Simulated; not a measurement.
# TeDy, a composed functional: a self-consistent calculation at fixed positions

Program: an electronic-structure code (development build), plane waves with its own PAW datasets. The cell is a known structure type with other elements put in, at an estimated volume. It was generated, and needn't be a real material.

## Input

Lengths are in Å, energies in eV and positions fractional. Keys for the starting density, mixing and convergence are left out.

```yaml
crystal:
  lattice:
    - [4.019888, 0.0, 0.0]
    - [0.0, 4.019888, 0.0]
    - [0.0, 0.0, 4.019888]
  atoms:
    - { symbol: Te, position: [0.5, 0.5, 0.5] }
    - { symbol: Dy, position: [0.0, 0.0, 0.0] }
kpoints:
  mp_grid: { grid: [5, 5, 5], shift: [0.5, 0.5, 0.5] }
magnetization:
  spin_polarized: false
scf:
  occupations: { method: methfessel_paxton, width: 0.066 }
hamiltonian:
  pseudopotentials: { kind: paw }
  xc: { exchange: r2scan, correlation: pbesol }
basis:
  ecutwfc: 500
```

## Result

- Free energy: -17631.8348 eV per cell, -8815.9174 eV per atom (its zero depends on the PAW datasets)
- Energy extrapolated to zero smearing: -17631.8293 eV per cell
- Valence electrons: 36
- k-points at the start of the run: 63 (the crystal's symmetry wasn't imposed)
- Spin: not polarised

Electrons near each atom are the smooth valence density's integral over a sphere (radii in Å: Te 1.40, Dy 1.40). The spheres may overlap, only waves up to 11 Å⁻¹ are summed, and the values aren't ionic charges.

| Atom | Electrons |
|---|---|
| Te 1 | 14.17 |
| Dy 2 | 17.73 |

Long-wave Fourier components of the smooth valence density, as its integral over the cell times exp(-iG·r), in electrons:

| h k l | d, Å | Re | Im |
|---|---|---|---|
| 0 0 1 | 4.020 | 3.23 | 0.00 |
| 0 1 0 | 4.020 | 3.23 | 0.00 |
| 1 0 0 | 4.020 | 3.23 | 0.00 |
| 0 1 1 | 2.842 | 21.2 | 0.00 |
| 0 1 -1 | 2.842 | 21.2 | 0.00 |
| 1 0 1 | 2.842 | 21.2 | 0.00 |
| 1 0 -1 | 2.842 | 21.2 | 0.00 |
| 1 1 0 | 2.842 | 21.2 | 0.00 |
| 1 -1 0 | 2.842 | 21.2 | 0.00 |
| 1 1 1 | 2.321 | 3.27 | 0.00 |
| 1 1 -1 | 2.321 | 3.26 | 0.00 |
| 1 -1 1 | 2.321 | 3.26 | 0.00 |
| 1 -1 -1 | 2.321 | 3.26 | 0.00 |
| 0 0 2 | 2.010 | 14.7 | 0.00 |

This state isn't known to be the ground state.
